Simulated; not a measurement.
# TbTe, LDA: a self-consistent calculation at fixed positions

Program: an electronic-structure code (development build), plane waves with its own PAW datasets. The cell matches entry 1527629 of the Crystallography Open Database, at 1.014 times its volume per atom.

## Input

Lengths are in Å, energies in eV and positions fractional. Keys for the starting density, mixing and convergence are left out.

```yaml
crystal:
  lattice:
    - [0.0, 3.0829189, 3.0829189]
    - [3.0829189, 0.0, 3.0829189]
    - [3.0829189, 3.0829189, 0.0]
  atoms:
    - { symbol: Tb, position: [0.0, 0.0, 0.0] }
    - { symbol: Te, position: [0.5, 0.5, 0.5] }
kpoints:
  mp_grid: { grid: [5, 5, 5], shift: [0.0, 0.0, 0.0] }
magnetization:
  spin_polarized: false
scf:
  occupations: { method: fermi_dirac }
  lower_state_search: "off"
hamiltonian:
  pseudopotentials: { kind: paw }
  xc: lda
basis:
  ecutwfc: 420
```

## Result

- Free energy: -16559.5971 eV per cell, -8279.7985 eV per atom (its zero depends on the PAW datasets)
- Energy extrapolated to zero smearing: -16559.1761 eV per cell
- Valence electrons: 35
- k-points at the start of the run: 10
- Spin: not polarised

Electrons near each atom are the smooth valence density's integral over a sphere (radii in Å: Tb 1.40, Te 1.40). The spheres may overlap, only waves up to 11 Å⁻¹ are summed, and the values aren't ionic charges.

| Atom | Electrons |
|---|---|
| Tb 1 | 16.92 |
| Te 2 | 14.31 |

Long-wave Fourier components of the smooth valence density, as its integral over the cell times exp(-iG·r), in electrons:

| h k l | d, Å | Re | Im |
|---|---|---|---|
| 0 0 1 | 3.560 | 2.30 | 0.00 |
| 0 1 0 | 3.560 | 2.30 | 0.00 |
| 1 0 0 | 3.560 | 2.30 | 0.00 |
| 1 1 1 | 3.560 | 2.30 | 0.00 |
| 0 1 1 | 3.083 | 21.6 | 0.00 |
| 1 0 1 | 3.083 | 21.6 | 0.00 |
| 1 1 0 | 3.083 | 21.6 | 0.00 |
| 0 1 -1 | 2.180 | 15.3 | 0.00 |
| 1 0 -1 | 2.180 | 15.3 | 0.00 |
| 1 1 2 | 2.180 | 15.3 | 0.00 |
| 1 2 1 | 2.180 | 15.3 | 0.00 |
| 1 -1 0 | 2.180 | 15.3 | 0.00 |
| 2 1 1 | 2.180 | 15.3 | 0.00 |
| 0 1 2 | 1.859 | 1.67 | 0.00 |

This state isn't known to be the ground state.
